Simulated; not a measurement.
# Te2SrRu2, PBE: a self-consistent calculation at fixed positions

Program: an electronic-structure code (development build), plane waves with its own PAW datasets. The cell is a known structure type with other elements put in, at an estimated volume. It was generated, and needn't be a real material.

## Input

Lengths are in Å, energies in eV and positions fractional. Keys for the starting density, mixing and convergence are left out.

```yaml
crystal:
  lattice:
    - [0.0, 4.389124, 0.0]
    - [4.389124, 0.0, 0.0]
    - [2.194562, 2.194562, -6.059125]
  atoms:
    - { symbol: Te, position: [0.375, 0.375, 0.25] }
    - { symbol: Te, position: [0.625, 0.625, 0.75] }
    - { symbol: Sr, position: [0.0, 0.0, 0.0] }
    - { symbol: Ru, position: [0.75, 0.25, 0.5] }
    - { symbol: Ru, position: [0.25, 0.75, 0.5] }
kpoints:
  mp_grid: { grid: [4, 4, 3], shift: [0.0, 0.0, 0.0] }
magnetization:
  spin_polarized: false
scf:
  occupations: { method: cold, width: 0.1985 }
  lower_state_search: "off"
hamiltonian:
  pseudopotentials: { kind: paw }
  xc: pbe
basis:
  ecutwfc: 420
```

## Result

- Free energy: -29262.9778 eV per cell, -5852.5956 eV per atom (its zero depends on the PAW datasets)
- Energy extrapolated to zero smearing: -29262.9725 eV per cell
- Valence electrons: 74
- k-points at the start of the run: 17
- Spin: not polarised

Electrons near each atom are the smooth valence density's integral over a sphere (radii in Å: Te 1.40, Sr 1.40, Ru 1.40). The spheres may overlap, only waves up to 11 Å⁻¹ are summed, and the values aren't ionic charges.

| Atom | Electrons |
|---|---|
| Te 1 | 14.30 |
| Te 2 | 14.30 |
| Sr 3 | 8.03 |
| Ru 4 | 15.11 |
| Ru 5 | 15.11 |

Long-wave Fourier components of the smooth valence density, as its integral over the cell times exp(-iG·r), in electrons:

| h k l | d, Å | Re | Im |
|---|---|---|---|
| 0 0 1 | 6.059 | -20.3 | 0.00 |
| 0 1 0 | 4.127 | -10.3 | 0.00 |
| 0 1 1 | 4.127 | -10.3 | 0.00 |
| 1 0 0 | 4.127 | -10.3 | 0.00 |
| 1 0 1 | 4.127 | -10.3 | 0.00 |
| 1 1 1 | 3.104 | 4.08 | 0.00 |
| 1 -1 0 | 3.104 | 4.06 | 0.00 |
| 0 0 2 | 3.030 | 5.13 | 0.00 |
| 0 1 2 | 2.972 | 17.6 | 0.00 |
| 0 1 -1 | 2.972 | 17.6 | 0.00 |
| 1 0 2 | 2.972 | 17.6 | 0.00 |
| 1 0 -1 | 2.972 | 17.6 | 0.00 |
| 1 1 0 | 2.762 | 22.0 | 0.00 |
| 1 1 2 | 2.762 | 22.0 | 0.00 |

This state isn't known to be the ground state.
